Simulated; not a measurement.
# Pt4Ba4, PBE: a self-consistent calculation at fixed positions

Program: an electronic-structure code (development build), plane waves with its own PAW datasets. The cell is strained, with displaced atoms. It was generated, and needn't be a real material.

## Input

Lengths are in Å, energies in eV and positions fractional. Keys for the starting density, mixing and convergence are left out.

```yaml
crystal:
  lattice:
    - [2.541838, 4.474518, -5.389377]
    - [-2.523045, 4.431353, -0.026111]
    - [2.61694, 4.453249, 5.407227]
  atoms:
    - { symbol: Pt, position: [0.983104, 0.018488, 0.025796] }
    - { symbol: Pt, position: [0.531966, 0.965149, 0.541874] }
    - { symbol: Pt, position: [0.238562, 0.023726, 0.819053] }
    - { symbol: Pt, position: [0.736225, 0.012414, 0.23598] }
    - { symbol: Ba, position: [0.991085, 0.345255, 0.266989] }
    - { symbol: Ba, position: [0.541508, 0.349047, 0.796178] }
    - { symbol: Ba, position: [0.437489, 0.69019, 0.188723] }
    - { symbol: Ba, position: [0.95929, 0.673001, 0.730664] }
kpoints:
  mp_grid: { grid: [3, 4, 3], shift: [0.0, 0.5, 0.0] }
magnetization:
  spin_polarized: false
scf:
  occupations: { method: fermi_dirac }
  lower_state_search: "off"
hamiltonian:
  pseudopotentials: { kind: paw }
  xc: pbe
basis:
  ecutwfc: 420
```

## Result

- Free energy: -73895.1429 eV per cell, -9236.8929 eV per atom (its zero depends on the PAW datasets)
- Energy extrapolated to zero smearing: -73895.0954 eV per cell
- Valence electrons: 112
- k-points at the start of the run: 18
- Spin: not polarised

Electrons near each atom are the smooth valence density's integral over a sphere (radii in Å: Pt 1.40, Ba 1.40). The spheres may overlap, only waves up to 11 Å⁻¹ are summed, and the values aren't ionic charges.

| Atom | Electrons |
|---|---|
| Pt 1 | 17.22 |
| Pt 2 | 16.89 |
| Pt 3 | 17.07 |
| Pt 4 | 17.07 |
| Ba 5 | 7.46 |
| Ba 6 | 7.45 |
| Ba 7 | 7.49 |
| Ba 8 | 7.44 |

Long-wave Fourier components of the smooth valence density, as the integral over the cell of the density times exp(-iG·r), in electrons:

| h k l | d, Å | Re | Im |
|---|---|---|---|
| 0 0 1 | 6.902 | 12.1 | 0.45 |
| 1 0 0 | 6.834 | 0.47 | 6.44 |
| 1 0 -1 | 5.398 | 1.02 | -2.42 |
| 1 1 0 | 4.629 | 0.38 | -1.60 |
| 0 1 1 | 4.592 | 6.12 | -5.89 |
| 1 0 1 | 4.450 | 44.9 | -11.0 |
| 1 1 1 | 4.447 | 41.6 | -12.4 |
| 0 1 0 | 4.401 | 44.8 | -0.74 |
| 0 0 2 | 3.451 | -12.9 | -3.62 |
| 2 1 0 | 3.439 | -13.7 | -3.63 |
| 1 1 -1 | 3.435 | 15.1 | 1.88 |
| 0 1 2 | 3.426 | 18.0 | -0.28 |
| 2 0 0 | 3.417 | 13.7 | -2.66 |
| 1 -1 -1 | 3.388 | -12.8 | -8.16 |

This state isn't known to be the ground state.
